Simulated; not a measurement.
# KSe3Pt, PBE: a self-consistent calculation at fixed positions

Program: an electronic-structure code (development build), plane waves with its own PAW datasets. The cell is a known structure type with other elements put in, then strained and with its atoms displaced. It was generated, and needn't be a real material.

## Input

Lengths are in Å, energies in eV and positions fractional. Keys for the starting density, mixing and convergence are left out.

```yaml
crystal:
  lattice:
    - [4.687839, -0.021264, -0.057035]
    - [-0.021264, 4.799889, -0.038803]
    - [-0.057035, -0.038803, 4.814038]
  atoms:
    - { symbol: K, position: [0.486796, 0.49698, 0.505455] }
    - { symbol: Se, position: [0.484011, 0.984441, 0.008209] }
    - { symbol: Se, position: [0.990561, 0.499155, 0.006405] }
    - { symbol: Se, position: [0.003514, 0.989803, 0.523072] }
    - { symbol: Pt, position: [0.008491, 0.988693, 0.986419] }
kpoints:
  mp_grid: { grid: [4, 4, 4], shift: [0.5, 0.5, 0.5] }
magnetization:
  spin_polarized: false
scf:
  occupations: { method: fermi_dirac }
  lower_state_search: "off"
hamiltonian:
  pseudopotentials: { kind: paw }
  xc: pbe
basis:
  ecutwfc: 420
```

## Result

- Free energy: -30467.1915 eV per cell, -6093.4383 eV per atom (its zero depends on the PAW datasets)
- Energy extrapolated to zero smearing: -30467.1288 eV per cell
- Valence electrons: 75
- k-points at the start of the run: 32
- Spin: not polarised

Electrons near each atom are the smooth valence density's integral over a sphere (radii in Å: K 1.40, Se 1.40, Pt 1.40). The spheres may overlap, only waves up to 11 Å⁻¹ are summed, and the values aren't ionic charges.

| Atom | Electrons |
|---|---|
| K 1 | 7.85 |
| Se 2 | 15.28 |
| Se 3 | 15.16 |
| Se 4 | 15.24 |
| Pt 5 | 17.59 |

Long-wave Fourier components of the smooth valence density, as its integral over the cell times exp(-iG·r), in electrons:

| h k l | d, Å | Re | Im |
|---|---|---|---|
| 0 0 1 | 4.812 | 21.2 | 2.17 |
| 0 1 0 | 4.799 | 20.9 | 3.01 |
| 1 0 0 | 4.687 | 21.0 | -2.17 |
| 0 1 -1 | 3.426 | 5.95 | -1.13 |
| 1 0 -1 | 3.399 | 5.80 | -3.09 |
| 0 1 1 | 3.371 | 5.58 | 3.68 |
| 1 -1 0 | 3.369 | 5.60 | -2.80 |
| 1 1 0 | 3.338 | 5.87 | -1.80 |
| 1 0 1 | 3.318 | 5.76 | 2.24 |
| 1 1 -1 | 2.780 | -24.9 | -6.93 |
| 1 -1 -1 | 2.767 | -25.6 | -4.75 |
| 1 -1 1 | 2.752 | -25.1 | 2.19 |
| 1 1 1 | 2.707 | -24.9 | 0.04 |
| 0 0 2 | 2.406 | 39.5 | -3.12 |

This state isn't known to be the ground state.
